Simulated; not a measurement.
# RbIB3, r2SCAN0: a self-consistent calculation at fixed positions

Program: an electronic-structure code (development build), plane waves with its own PAW datasets. The cell is a known structure type with other elements put in, at an estimated volume. It was generated, and needn't be a real material.

## Input

Lengths are in Å, energies in eV and positions fractional. Keys for the starting density, mixing and convergence are left out.

```yaml
crystal:
  lattice:
    - [4.525443, 0.0, 0.0]
    - [0.0, 4.525443, 0.0]
    - [0.0, 0.0, 4.525443]
  atoms:
    - { symbol: Rb, position: [0.0, 0.0, 0.0] }
    - { symbol: I, position: [0.5, 0.5, 0.5] }
    - { symbol: B, position: [0.5, 0.5, 0.0] }
    - { symbol: B, position: [0.0, 0.5, 0.5] }
    - { symbol: B, position: [0.5, 0.0, 0.5] }
kpoints:
  mp_grid: { grid: [2, 2, 2], shift: [0, 0, 0] }
magnetization:
  spin_polarized: false
scf:
  occupations: { method: fermi_dirac }
hamiltonian:
  pseudopotentials: { kind: paw }
  xc: r2scan0
basis:
  ecutwfc: 500
```

## Result

The hybrid ran on the mesh above. Its free energy and density were then corrected to a 4×4×4 mesh, by adding the change that an r2SCAN run showed between the two meshes.

- Free energy: -11261.2657 eV per cell, -2252.2531 eV per atom (its zero depends on the PAW datasets)
- Valence electrons: 35
- k-points at the start of the run: 4
- Spin: not polarised

Electrons near each atom are the smooth valence density's integral over a sphere (radii in Å: Rb 1.40, I 1.40, B 1.15). The spheres may overlap, only waves up to 11 Å⁻¹ are summed, and the values aren't ionic charges.

| Atom | Electrons |
|---|---|
| Rb 1 | 7.54 |
| I 2 | 15.34 |
| B 3 | 2.44 |
| B 4 | 2.44 |
| B 5 | 2.44 |

Long-wave Fourier components of the smooth valence density, as its integral over the cell times exp(-iG·r), in electrons:

| h k l | d, Å | Re | Im |
|---|---|---|---|
| 0 0 1 | 4.525 | -8.86 | 0.00 |
| 0 1 0 | 4.525 | -8.86 | 0.00 |
| 1 0 0 | 4.525 | -8.86 | 0.00 |
| 0 1 1 | 3.200 | 13.5 | 0.00 |
| 0 1 -1 | 3.200 | 13.5 | 0.00 |
| 1 0 1 | 3.200 | 13.5 | 0.00 |
| 1 0 -1 | 3.200 | 13.5 | 0.00 |
| 1 1 0 | 3.200 | 13.5 | 0.00 |
| 1 -1 0 | 3.200 | 13.5 | 0.00 |
| 1 1 1 | 2.613 | -2.51 | 0.00 |
| 1 1 -1 | 2.613 | -2.51 | 0.00 |
| 1 -1 1 | 2.613 | -2.51 | 0.00 |
| 1 -1 -1 | 2.613 | -2.51 | 0.00 |
| 0 0 2 | 2.263 | 12.0 | 0.00 |

This state isn't known to be the ground state.
